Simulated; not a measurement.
# Pb4Yb8, a composed functional: a self-consistent calculation at fixed positions

Program: an electronic-structure code (development build), plane waves with its own PAW datasets. The cell matches entry 1522504 of the Crystallography Open Database, at 1.030 times its volume per atom.

## Input

Lengths are in Å, energies in eV and positions fractional. Keys for the starting density, mixing and convergence are left out.

```yaml
crystal:
  lattice:
    - [7.55086344, 0.0, 0.0]
    - [0.0, 5.27591087, 0.0]
    - [0.0, 0.0, 9.64204265]
  atoms:
    - { symbol: Pb, position: [0.245, 0.25, 0.107] }
    - { symbol: Pb, position: [0.255, 0.75, 0.607] }
    - { symbol: Pb, position: [0.745, 0.25, 0.393] }
    - { symbol: Pb, position: [0.755, 0.75, 0.893] }
    - { symbol: Yb, position: [0.845, 0.25, 0.074] }
    - { symbol: Yb, position: [0.655, 0.75, 0.574] }
    - { symbol: Yb, position: [0.345, 0.25, 0.426] }
    - { symbol: Yb, position: [0.155, 0.75, 0.926] }
    - { symbol: Yb, position: [0.978, 0.25, 0.676] }
    - { symbol: Yb, position: [0.522, 0.75, 0.176] }
    - { symbol: Yb, position: [0.478, 0.25, 0.824] }
    - { symbol: Yb, position: [0.022, 0.75, 0.324] }
kpoints:
  mp_grid: { grid: [3, 4, 2], shift: [0.0, 0.5, 0.0] }
magnetization:
  spin_polarized: false
scf:
  occupations: { method: fermi_dirac, width: 0.0112 }
  lower_state_search: "off"
hamiltonian:
  pseudopotentials: { kind: paw }
  xc: { exchange: { pbe: 0.6, b88: 0.4 }, correlation: lda }
basis:
  ecutwfc: 420
```

## Result

- Free energy: -159212.0216 eV per cell, -13267.6685 eV per atom (its zero depends on the PAW datasets)
- Energy extrapolated to zero smearing: -159212.0215 eV per cell
- Valence electrons: 248
- k-points at the start of the run: 8
- Spin: not polarised

Electrons near each atom are the smooth valence density's integral over a sphere (radii in Å: Pb 1.40, Yb 1.40). The spheres may overlap, only waves up to 11 Å⁻¹ are summed, and the values aren't ionic charges.

| Atom | Electrons |
|---|---|
| Pb 1 | 12.27 |
| Pb 2 | 12.27 |
| Pb 3 | 12.27 |
| Pb 4 | 12.27 |
| Yb 5 | 22.10 |
| Yb 6 | 22.10 |
| Yb 7 | 22.10 |
| Yb 8 | 22.10 |
| Yb 9 | 22.02 |
| Yb 10 | 22.02 |
| Yb 11 | 22.02 |
| Yb 12 | 22.02 |

Long-wave Fourier components of the smooth valence density, as its integral over the cell times exp(-iG·r), in electrons:

| h k l | d, Å | Re | Im |
|---|---|---|---|
| 1 0 1 | 5.945 | 6.18 | 0.00 |
| 1 0 -1 | 5.945 | 6.18 | 0.00 |
| 0 0 2 | 4.821 | 9.87 | 0.00 |
| 0 1 1 | 4.628 | 8.95 | 0.00 |
| 0 1 -1 | 4.628 | -8.95 | 0.00 |
| 1 0 2 | 4.063 | 20.5 | 0.00 |
| 1 0 -2 | 4.063 | -20.5 | 0.00 |
| 1 1 1 | 3.946 | 20.8 | 0.00 |
| 1 1 -1 | 3.946 | 20.8 | 0.00 |
| 1 -1 1 | 3.946 | -20.8 | 0.00 |
| 1 -1 -1 | 3.946 | -20.8 | 0.00 |
| 2 0 0 | 3.775 | 6.74 | 0.00 |
| 2 0 1 | 3.515 | 11.0 | 0.00 |
| 2 0 -1 | 3.515 | -11.0 | 0.00 |

This state isn't known to be the ground state.
